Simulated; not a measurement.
# N2Ge2Cd2S8, a composed functional: a self-consistent calculation at fixed positions

Program: an electronic-structure code (development build), plane waves with its own PAW datasets. The cell is a slab in vacuum. It was generated, and needn't be a real material.

## Input

Lengths are in Å, energies in eV and positions fractional. Keys for the starting density, mixing and convergence are left out.

```yaml
crystal:
  lattice:
    - [5.298037, 0.0, 0.0]
    - [0.12972, -9.495328, 0.0]
    - [0.0, 0.0, 14.682403]
  atoms:
    - { symbol: "N", position: [0.650648, 0.976713, 0.28492] }
    - { symbol: "N", position: [0.665486, 0.501777, 0.274271] }
    - { symbol: Ge, position: [0.661476, 0.750311, 0.032219] }
    - { symbol: Ge, position: [0.073711, 0.252077, 0.192782] }
    - { symbol: Cd, position: [0.142679, 0.739169, 0.181991] }
    - { symbol: Cd, position: [0.648795, 0.255546, 0.061779] }
    - { symbol: S, position: [0.160884, 0.933916, 0.300241] }
    - { symbol: S, position: [0.949785, 0.091263, 0.110032] }
    - { symbol: S, position: [0.179137, 0.563815, 0.307219] }
    - { symbol: S, position: [0.932127, 0.413351, 0.121277] }
    - { symbol: S, position: [0.05039, 0.75079, 0.01912] }
    - { symbol: S, position: [0.884089, 0.241281, 0.321047] }
    - { symbol: S, position: [0.594609, 0.744808, 0.171309] }
    - { symbol: S, position: [0.43263, 0.252399, 0.219013] }
kpoints:
  mp_grid: { grid: [4, 2, 1], shift: [0.5, 0.0, 0.0] }
magnetization:
  spin_polarized: false
scf:
  occupations: { method: methfessel_paxton, width: 0.0124 }
  lower_state_search: "off"
hamiltonian:
  pseudopotentials: { kind: paw }
  xc: { exchange: r2scan, correlation: pbe }
basis:
  ecutwfc: 500
```

## Result

- Free energy: -33137.2561 eV per cell, -2366.9469 eV per atom (its zero depends on the PAW datasets)
- Energy extrapolated to zero smearing: -33137.2558 eV per cell
- Valence electrons: 126
- k-points at the start of the run: 4
- Spin: not polarised

Electrons near each atom are the smooth valence density's integral over a sphere (radii in Å: N 1.02, Ge 1.40, Cd 1.40, S 1.32). The spheres may overlap, only waves up to 11 Å⁻¹ are summed, and the values aren't ionic charges.

| Atom | Electrons |
|---|---|
| N 1 | 4.05 |
| N 2 | 4.05 |
| Ge 3 | 13.24 |
| Ge 4 | 14.44 |
| Cd 5 | 18.84 |
| Cd 6 | 18.86 |
| S 7 | 4.89 |
| S 8 | 5.55 |
| S 9 | 4.92 |
| S 10 | 5.63 |
| S 11 | 5.47 |
| S 12 | 5.12 |
| S 13 | 5.45 |
| S 14 | 5.56 |

Long-wave Fourier components of the smooth valence density, as its integral over the cell times exp(-iG·r), in electrons:

| h k l | d, Å | Re | Im |
|---|---|---|---|
| 0 0 1 | 14.682 | 54.4 | -85.9 |
| 0 1 0 | 9.495 | -2.15 | -0.54 |
| 0 1 1 | 7.973 | -4.76 | 3.95 |
| 0 1 -1 | 7.973 | 2.26 | 0.22 |
| 0 0 2 | 7.341 | -18.2 | -44.5 |
| 0 1 2 | 5.808 | -2.07 | 4.06 |
| 0 1 -2 | 5.808 | 4.33 | -0.17 |
| 1 0 0 | 5.298 | 13.3 | 9.95 |
| 1 0 1 | 4.983 | -6.08 | 1.20 |
| 1 0 -1 | 4.983 | 3.99 | 32.5 |
| 0 0 3 | 4.894 | -2.13 | -4.14 |
| 0 2 0 | 4.748 | -55.7 | -0.32 |
| 1 1 0 | 4.653 | 15.3 | 2.09 |
| 1 -1 0 | 4.600 | -15.2 | -1.64 |

This state isn't known to be the ground state.
